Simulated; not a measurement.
# O6Te2Ni2, r2SCAN: a self-consistent calculation at fixed positions

Program: an electronic-structure code (development build), plane waves with its own PAW datasets. The cell is a known structure type with other elements put in, at an estimated volume. It was generated, and needn't be a real material.

## Input

Lengths are in Å, energies in eV and positions fractional. Keys for the starting density, mixing and convergence are left out.

```yaml
crystal:
  lattice:
    - [2.55685776, -4.92951624, 0.0]
    - [0.0, 3.12785391, -4.5884803]
    - [3.4735289, 4.92951624, 0.0]
  atoms:
    - { symbol: O, position: [0.49, 0.72, 0.64] }
    - { symbol: O, position: [0.28, 0.13, 0.64] }
    - { symbol: O, position: [0.87, 0.51, 0.64] }
    - { symbol: O, position: [0.51, 0.28, 0.36] }
    - { symbol: O, position: [0.72, 0.87, 0.36] }
    - { symbol: O, position: [0.13, 0.49, 0.36] }
    - { symbol: Te, position: [0.151, 0.849, 0.453] }
    - { symbol: Te, position: [0.849, 0.151, 0.547] }
    - { symbol: Ni, position: [0.35, 0.65, 0.05] }
    - { symbol: Ni, position: [0.65, 0.35, 0.95] }
kpoints:
  mp_grid: { grid: [4, 4, 4], shift: [0.0, 0.0, 0.0] }
magnetization:
  spin_polarized: false
scf:
  occupations: { method: fermi_dirac, width: 0.0892 }
  lower_state_search: "off"
hamiltonian:
  pseudopotentials: { kind: paw }
  xc: r2scan
basis:
  ecutwfc: 500
```

## Result

- Free energy: -29074.8245 eV per cell, -2907.4824 eV per atom (its zero depends on the PAW datasets)
- Energy extrapolated to zero smearing: -29074.6327 eV per cell
- Valence electrons: 104
- k-points at the start of the run: 14
- Spin: not polarised

Electrons near each atom are the smooth valence density's integral over a sphere (radii in Å: O 0.95, Te 1.40, Ni 1.38). The spheres may overlap, only waves up to 11 Å⁻¹ are summed, and the values aren't ionic charges.

| Atom | Electrons |
|---|---|
| O 1 | 5.65 |
| O 2 | 5.65 |
| O 3 | 5.65 |
| O 4 | 5.65 |
| O 5 | 5.65 |
| O 6 | 5.65 |
| Te 7 | 14.45 |
| Te 8 | 14.45 |
| Ni 9 | 16.87 |
| Ni 10 | 16.87 |

Long-wave Fourier components of the smooth valence density, as its integral over the cell times exp(-iG·r), in electrons:

| h k l | d, Å | Re | Im |
|---|---|---|---|
| 0 0 1 | 5.107 | -14.6 | 0.00 |
| 0 1 0 | 4.588 | -9.65 | 0.00 |
| 1 0 0 | 4.588 | -9.65 | 0.00 |
| 1 -1 -1 | 4.588 | -9.65 | 0.00 |
| 1 0 -1 | 4.073 | -15.8 | 0.00 |
| 1 -1 0 | 4.073 | -15.8 | 0.00 |
| 0 1 1 | 4.073 | -15.8 | 0.00 |
| 0 1 -1 | 2.996 | -31.5 | 0.00 |
| 1 -1 -2 | 2.996 | -31.5 | 0.00 |
| 1 0 1 | 2.996 | -31.5 | 0.00 |
| 2 -1 -1 | 2.777 | 32.2 | 0.00 |
| 1 1 0 | 2.777 | 32.2 | 0.00 |
| 1 -2 -1 | 2.777 | 32.2 | 0.00 |
| 1 0 -2 | 2.584 | 3.45 | 0.00 |

This state isn't known to be the ground state.
